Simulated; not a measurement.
# Os4Mn4P4, a composed functional: a self-consistent calculation at fixed positions

Program: an electronic-structure code (development build), plane waves with its own PAW datasets. The cell is a known structure type with other elements put in, then strained and with its atoms displaced. It was generated, and needn't be a real material.

## Input

Lengths are in Å, energies in eV and positions fractional. Keys for the starting density, mixing and convergence are left out.

```yaml
crystal:
  lattice:
    - [6.077464, -0.092145, 0.091725]
    - [-0.053958, 3.604027, -0.008154]
    - [0.103375, -0.015693, 6.718715]
  atoms:
    - { symbol: Os, position: [0.160884, 0.209577, 0.435686] }
    - { symbol: Os, position: [0.349967, 0.736159, 0.911287] }
    - { symbol: Os, position: [0.663168, 0.217929, 0.06739] }
    - { symbol: Os, position: [0.845029, 0.773482, 0.563268] }
    - { symbol: Mn, position: [0.029377, 0.247933, 0.852385] }
    - { symbol: Mn, position: [0.469376, 0.785138, 0.343594] }
    - { symbol: Mn, position: [0.523704, 0.289148, 0.660852] }
    - { symbol: Mn, position: [0.975877, 0.754739, 0.154862] }
    - { symbol: P, position: [0.77619, 0.222161, 0.371486] }
    - { symbol: P, position: [0.730576, 0.74464, 0.87391] }
    - { symbol: P, position: [0.274502, 0.264834, 0.123087] }
    - { symbol: P, position: [0.213773, 0.747393, 0.632679] }
kpoints:
  mp_grid: { grid: [3, 5, 3], shift: [0.0, 0.0, 0.0] }
magnetization:
  spin_polarized: false
scf:
  occupations: { method: gaussian, width: 0.0302 }
  lower_state_search: "off"
hamiltonian:
  pseudopotentials: { kind: paw }
  xc: { exchange: r2scan, correlation: pbesol }
basis:
  ecutwfc: 500
```

## Result

- Free energy: -64317.2646 eV per cell, -5359.7721 eV per atom (its zero depends on the PAW datasets)
- Energy extrapolated to zero smearing: -64317.2625 eV per cell
- Valence electrons: 144
- k-points at the start of the run: 23
- Spin: not polarised

Electrons near each atom are the smooth valence density's integral over a sphere (radii in Å: Os 1.40, Mn 1.40, P 1.39). The spheres may overlap, only waves up to 11 Å⁻¹ are summed, and the values aren't ionic charges.

| Atom | Electrons |
|---|---|
| Os 1 | 15.68 |
| Os 2 | 15.73 |
| Os 3 | 15.67 |
| Os 4 | 15.73 |
| Mn 5 | 14.89 |
| Mn 6 | 14.80 |
| Mn 7 | 14.83 |
| Mn 8 | 14.81 |
| P 9 | 6.06 |
| P 10 | 6.08 |
| P 11 | 5.79 |
| P 12 | 6.32 |

Long-wave Fourier components of the smooth valence density, as its integral over the cell times exp(-iG·r), in electrons:

| h k l | d, Å | Re | Im |
|---|---|---|---|
| 0 0 1 | 6.716 | 0.12 | 1.57 |
| 1 0 0 | 6.073 | 0.28 | -0.61 |
| 1 0 1 | 4.574 | 3.67 | -0.28 |
| 1 0 -1 | 4.438 | 0.75 | 2.80 |
| 0 1 0 | 3.603 | 5.90 | 0.53 |
| 0 0 2 | 3.358 | 8.85 | 2.22 |
| 0 1 -1 | 3.180 | -15.5 | 4.89 |
| 0 1 1 | 3.170 | 10.3 | -7.64 |
| 1 -1 0 | 3.140 | 2.46 | 1.22 |
| 1 1 0 | 3.059 | 2.32 | 1.03 |
| 2 0 0 | 3.037 | 18.1 | 0.98 |
| 1 0 2 | 2.977 | 26.3 | 0.53 |
| 1 0 -2 | 2.902 | -19.6 | 3.29 |
| 1 -1 1 | 2.866 | -20.8 | 7.71 |

This state isn't known to be the ground state.
